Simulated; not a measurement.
# Sn2Cd4, a composed functional: a self-consistent calculation at fixed positions

Program: an electronic-structure code (development build), plane waves with its own PAW datasets. The cell is a known structure type with other elements put in, then strained and with its atoms displaced. It was generated, and needn't be a real material.

## Input

Lengths are in Å, energies in eV and positions fractional. Keys for the starting density, mixing and convergence are left out.

```yaml
crystal:
  lattice:
    - [-0.048156, 3.619496, 3.745874]
    - [3.41326, -0.000348, 3.698067]
    - [3.634254, 3.792683, -0.221342]
  atoms:
    - { symbol: Sn, position: [0.004243, 0.003428, 0.991283] }
    - { symbol: Sn, position: [0.258086, 0.244141, 0.242387] }
    - { symbol: Cd, position: [0.619481, 0.635309, 0.642935] }
    - { symbol: Cd, position: [0.131541, 0.609995, 0.628778] }
    - { symbol: Cd, position: [0.64599, 0.621153, 0.110337] }
    - { symbol: Cd, position: [0.6294, 0.113639, 0.63283] }
kpoints:
  mp_grid: { grid: [3, 3, 2], shift: [0, 0, 0] }
magnetization:
  spin_polarized: false
scf:
  occupations: { method: fermi_dirac }
hamiltonian:
  pseudopotentials: { kind: paw }
  xc:
    exchange: pbe
    correlation: pbe
    exx: { coeff: 0.209, omega: 0.148 }
basis:
  ecutwfc: 420
```

## Result

The hybrid ran on the mesh above. Its free energy and density were then corrected to a 4×4×4 mesh, by adding the change that a PBE run showed between the two meshes.

- Free energy: -45078.9949 eV per cell, -7513.1658 eV per atom (its zero depends on the PAW datasets)
- Valence electrons: 108
- k-points at the start of the run: 10
- Spin: not polarised

Electrons near each atom are the smooth valence density's integral over a sphere (radii in Å: Sn 1.40, Cd 1.40). The spheres may overlap, only waves up to 11 Å⁻¹ are summed, and the values aren't ionic charges.

| Atom | Electrons |
|---|---|
| Sn 1 | 12.45 |
| Sn 2 | 12.43 |
| Cd 3 | 19.39 |
| Cd 4 | 19.34 |
| Cd 5 | 19.25 |
| Cd 6 | 19.40 |

Long-wave Fourier components of the smooth valence density, as its integral over the cell times exp(-iG·r), in electrons:

| h k l | d, Å | Re | Im |
|---|---|---|---|
| 0 0 1 | 4.497 | -8.85 | 16.4 |
| 1 0 0 | 4.227 | -11.9 | 13.0 |
| 1 1 1 | 4.160 | -11.1 | -14.1 |
| 0 1 0 | 4.146 | -11.7 | 12.3 |
| 1 1 0 | 3.822 | -3.64 | -0.26 |
| 1 0 1 | 3.700 | -0.78 | 0.33 |
| 0 1 1 | 3.538 | -3.62 | -0.31 |
| 0 1 -1 | 2.718 | 14.9 | 0.78 |
| 1 0 -1 | 2.694 | 14.9 | 3.76 |
| 1 1 2 | 2.617 | 14.7 | 2.56 |
| 2 1 1 | 2.603 | 14.2 | -0.98 |
| 1 2 1 | 2.509 | 13.9 | 3.58 |
| 1 -1 0 | 2.501 | 13.6 | 1.45 |
| 1 1 -1 | 2.370 | 20.6 | -23.5 |

This state isn't known to be the ground state.
